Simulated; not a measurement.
# Zn2P2O7, a composed functional: a self-consistent calculation at fixed positions

Program: an electronic-structure code (development build), plane waves with its own PAW datasets. The cell is a known structure type with other elements put in, then strained and with its atoms displaced. It was generated, and needn't be a real material.

## Input

Lengths are in Å, energies in eV and positions fractional. Keys for the starting density, mixing and convergence are left out.

```yaml
crystal:
  lattice:
    - [-4.672046, -0.011895, 0.014846]
    - [-0.769194, -4.424845, 3.377639]
    - [-0.746776, 4.4164, 3.371535]
  atoms:
    - { symbol: Zn, position: [0.51027, 0.307778, 0.704156] }
    - { symbol: Zn, position: [0.51189, 0.688526, 0.305641] }
    - { symbol: P, position: [0.095581, 0.204163, 0.22131] }
    - { symbol: P, position: [0.913205, 0.785626, 0.780612] }
    - { symbol: O, position: [0.783647, 0.375853, 0.366258] }
    - { symbol: O, position: [0.181554, 0.637669, 0.640927] }
    - { symbol: O, position: [0.261353, 0.102905, 0.380525] }
    - { symbol: O, position: [0.704737, 0.603738, 0.923999] }
    - { symbol: O, position: [0.702968, 0.938094, 0.618756] }
    - { symbol: O, position: [0.254951, 0.377624, 0.07906] }
    - { symbol: O, position: [0.005449, 0.986459, 0.004927] }
kpoints:
  mp_grid: { grid: [4, 4, 4], shift: [0.0, 0.5, 0.5] }
magnetization:
  spin_polarized: false
scf:
  occupations: { method: cold, width: 0.0525 }
  lower_state_search: "off"
hamiltonian:
  pseudopotentials: { kind: paw }
  xc: { exchange: { pbe: 0.41, rpbe: 0.59 }, correlation: lyp }
basis:
  ecutwfc: 420
```

## Result

- Free energy: -12148.6481 eV per cell, -1104.4226 eV per atom (its zero depends on the PAW datasets)
- Energy extrapolated to zero smearing: -12148.6481 eV per cell
- Valence electrons: 76
- k-points at the start of the run: 32
- Spin: not polarised

Electrons near each atom are the smooth valence density's integral over a sphere (radii in Å: Zn 1.40, P 1.39, O 0.95). The spheres may overlap, only waves up to 11 Å⁻¹ are summed, and the values aren't ionic charges.

| Atom | Electrons |
|---|---|
| Zn 1 | 10.96 |
| Zn 2 | 10.85 |
| P 3 | 9.11 |
| P 4 | 8.31 |
| O 5 | 5.81 |
| O 6 | 6.00 |
| O 7 | 5.98 |
| O 8 | 5.68 |
| O 9 | 5.72 |
| O 10 | 5.79 |
| O 11 | 5.97 |

Long-wave Fourier components of the smooth valence density, as its integral over the cell times exp(-iG·r), in electrons:

| h k l | d, Å | Re | Im |
|---|---|---|---|
| 0 1 0 | 5.366 | -6.88 | -1.04 |
| 0 0 1 | 5.359 | -5.26 | 0.04 |
| 1 0 0 | 4.555 | -9.85 | 1.00 |
| 0 1 -1 | 4.421 | -0.71 | 0.11 |
| 1 1 0 | 3.829 | 3.35 | -0.71 |
| 1 0 1 | 3.813 | 2.92 | -1.80 |
| 0 1 1 | 3.372 | -0.93 | 0.64 |
| 1 0 -1 | 3.207 | 14.0 | -0.22 |
| 1 -1 0 | 3.200 | 15.0 | -1.36 |
| 1 1 -1 | 3.180 | 25.4 | -1.43 |
| 1 -1 1 | 3.165 | 23.8 | -3.50 |
| 1 1 1 | 3.054 | -25.2 | 1.18 |
| 0 2 -1 | 2.702 | 11.7 | 1.28 |
| 0 1 -2 | 2.699 | 9.90 | 2.07 |

This state isn't known to be the ground state.
